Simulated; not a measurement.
# I4Bi2Ag2, PBE: a self-consistent calculation at fixed positions

Program: an electronic-structure code (development build), plane waves with its own PAW datasets. The cell is a known structure type with other elements put in, then strained and with its atoms displaced. It was generated, and needn't be a real material.

## Input

Lengths are in Å, energies in eV and positions fractional. Keys for the starting density, mixing and convergence are left out.

```yaml
crystal:
  lattice:
    - [-4.070219, 4.202751, 3.822278]
    - [4.060867, -4.201493, 3.810727]
    - [4.069965, 4.20124, -3.820909]
  atoms:
    - { symbol: I, position: [0.659571, 0.191741, 0.81346] }
    - { symbol: I, position: [0.202305, 0.323948, 0.519805] }
    - { symbol: I, position: [0.235406, 0.740412, 0.110296] }
    - { symbol: I, position: [0.805295, 0.654445, 0.459209] }
    - { symbol: Bi, position: [0.327127, 0.279618, 0.015915] }
    - { symbol: Bi, position: [0.7687, 0.753839, 0.009573] }
    - { symbol: Ag, position: [0.274953, 0.807765, 0.525273] }
    - { symbol: Ag, position: [0.722173, 0.242415, 0.461531] }
kpoints:
  mp_grid: { grid: [3, 3, 3], shift: [0.5, 0.0, 0.5] }
magnetization:
  spin_polarized: false
scf:
  occupations: { method: fermi_dirac }
  lower_state_search: "off"
hamiltonian:
  pseudopotentials: { kind: paw }
  xc: pbe
basis:
  ecutwfc: 420
```

## Result

- Free energy: -70024.4945 eV per cell, -8753.0618 eV per atom (its zero depends on the PAW datasets)
- Energy extrapolated to zero smearing: -70024.3979 eV per cell
- Valence electrons: 136
- k-points at the start of the run: 14
- Spin: not polarised

Electrons near each atom are the smooth valence density's integral over a sphere (radii in Å: I 1.40, Bi 1.40, Ag 1.40). The spheres may overlap, only waves up to 11 Å⁻¹ are summed, and the values aren't ionic charges.

| Atom | Electrons |
|---|---|
| I 1 | 15.18 |
| I 2 | 15.03 |
| I 3 | 15.08 |
| I 4 | 15.10 |
| Bi 5 | 12.65 |
| Bi 6 | 12.63 |
| Ag 7 | 18.12 |
| Ag 8 | 17.97 |

Long-wave Fourier components of the smooth valence density, as its integral over the cell times exp(-iG·r), in electrons:

| h k l | d, Å | Re | Im |
|---|---|---|---|
| 1 -1 0 | 5.844 | -19.0 | -15.4 |
| 0 0 1 | 5.843 | -20.2 | -1.08 |
| 1 0 0 | 5.651 | -7.00 | -1.20 |
| 0 1 -1 | 5.649 | -12.2 | 0.69 |
| 1 0 -1 | 5.572 | -0.75 | 3.85 |
| 0 1 0 | 5.558 | -5.48 | -0.93 |
| 1 -1 1 | 4.202 | 16.7 | -3.57 |
| 1 -1 -1 | 4.065 | 20.3 | 5.27 |
| 1 1 -1 | 3.817 | -2.10 | 17.1 |
| 2 -1 0 | 3.355 | 25.6 | 3.68 |
| 0 1 -2 | 3.354 | -30.3 | 7.11 |
| 1 0 1 | 3.352 | -13.6 | -9.27 |
| 1 -2 1 | 3.352 | 38.9 | 0.78 |
| 2 -1 -1 | 3.303 | -35.5 | 3.38 |

This state isn't known to be the ground state.
